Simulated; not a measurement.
# O6PtNa2H5, r2SCAN: a self-consistent calculation at fixed positions

Program: an electronic-structure code (development build), plane waves with its own PAW datasets. The cell is a crystal's, with a point defect. It was generated, and needn't be a real material.

## Input

Lengths are in Å, energies in eV and positions fractional. Keys for the starting density, mixing and convergence are left out.

```yaml
crystal:
  lattice:
    - [2.938471, 5.090465, 0.151765]
    - [-2.973784, 5.110853, 0.060731]
    - [0.074236, 0.100046, 4.894621]
  atoms:
    - { symbol: O, position: [0.295072, 0.733265, 0.259566] }
    - { symbol: O, position: [0.972642, 0.299665, 0.259786] }
    - { symbol: O, position: [0.735463, 0.980438, 0.258328] }
    - { symbol: O, position: [0.70009, 0.268173, 0.738281] }
    - { symbol: O, position: [0.029286, 0.710839, 0.745679] }
    - { symbol: O, position: [0.279672, 0.016026, 0.740703] }
    - { symbol: Pt, position: [0.992495, 0.008466, 0.011323] }
    - { symbol: Na, position: [0.323747, 0.338145, 0.003229] }
    - { symbol: Na, position: [0.66239, 0.673196, 0.994066] }
    - { symbol: H, position: [0.848884, 0.358301, 0.40383] }
    - { symbol: H, position: [0.804942, 0.842076, 0.405007] }
    - { symbol: H, position: [0.651893, 0.201441, 0.598771] }
    - { symbol: H, position: [0.150879, 0.654072, 0.603053] }
    - { symbol: H, position: [0.197013, 0.140812, 0.594447] }
kpoints:
  mp_grid: { grid: [4, 4, 4], shift: [0.5, 0.5, 0.5] }
magnetization:
  spin_polarized: false
scf:
  occupations: { method: gaussian, width: 0.0414 }
  lower_state_search: "off"
hamiltonian:
  pseudopotentials: { kind: paw }
  xc: r2scan
total_charge: 2
basis:
  ecutwfc: 500
```

## Result

- Free energy: -19007.2222 eV per cell, -1357.6587 eV per atom (its zero depends on the PAW datasets)
- Energy extrapolated to zero smearing: -19007.2162 eV per cell
- Valence electrons: 75
- k-points at the start of the run: 32
- Spin: not polarised

Electrons near each atom are the smooth valence density's integral over a sphere (radii in Å: O 0.95, Pt 1.40, Na 1.40, H 0.66). The spheres may overlap, only waves up to 11 Å⁻¹ are summed, and the values aren't ionic charges.

| Atom | Electrons |
|---|---|
| O 1 | 5.26 |
| O 2 | 5.76 |
| O 3 | 5.71 |
| O 4 | 5.74 |
| O 5 | 5.75 |
| O 6 | 5.65 |
| Pt 7 | 16.73 |
| Na 8 | 8.25 |
| Na 9 | 8.23 |
| H 10 | 1.15 |
| H 11 | 0.91 |
| H 12 | 1.17 |
| H 13 | 1.19 |
| H 14 | 1.01 |

Long-wave Fourier components of the smooth valence density, as its integral over the cell times exp(-iG·r), in electrons:

| h k l | d, Å | Re | Im |
|---|---|---|---|
| 0 1 0 | 5.130 | 13.6 | -0.91 |
| 1 1 0 | 5.097 | 13.3 | 0.60 |
| 1 0 0 | 5.096 | 13.8 | 0.95 |
| 0 0 1 | 4.890 | 25.0 | -0.34 |
| 1 0 1 | 3.614 | 7.05 | -1.97 |
| 1 1 1 | 3.604 | 1.94 | -0.75 |
| 0 1 -1 | 3.550 | 3.22 | 0.78 |
| 0 1 1 | 3.529 | 5.44 | -0.30 |
| 1 1 -1 | 3.458 | 6.00 | 0.26 |
| 1 0 -1 | 3.448 | 1.56 | 1.52 |
| 1 2 0 | 2.956 | 11.6 | -0.61 |
| 1 -1 0 | 2.955 | 10.9 | 1.54 |
| 2 1 0 | 2.936 | 11.6 | 1.74 |
| 2 1 1 | 2.576 | 4.41 | 0.60 |

This state isn't known to be the ground state.
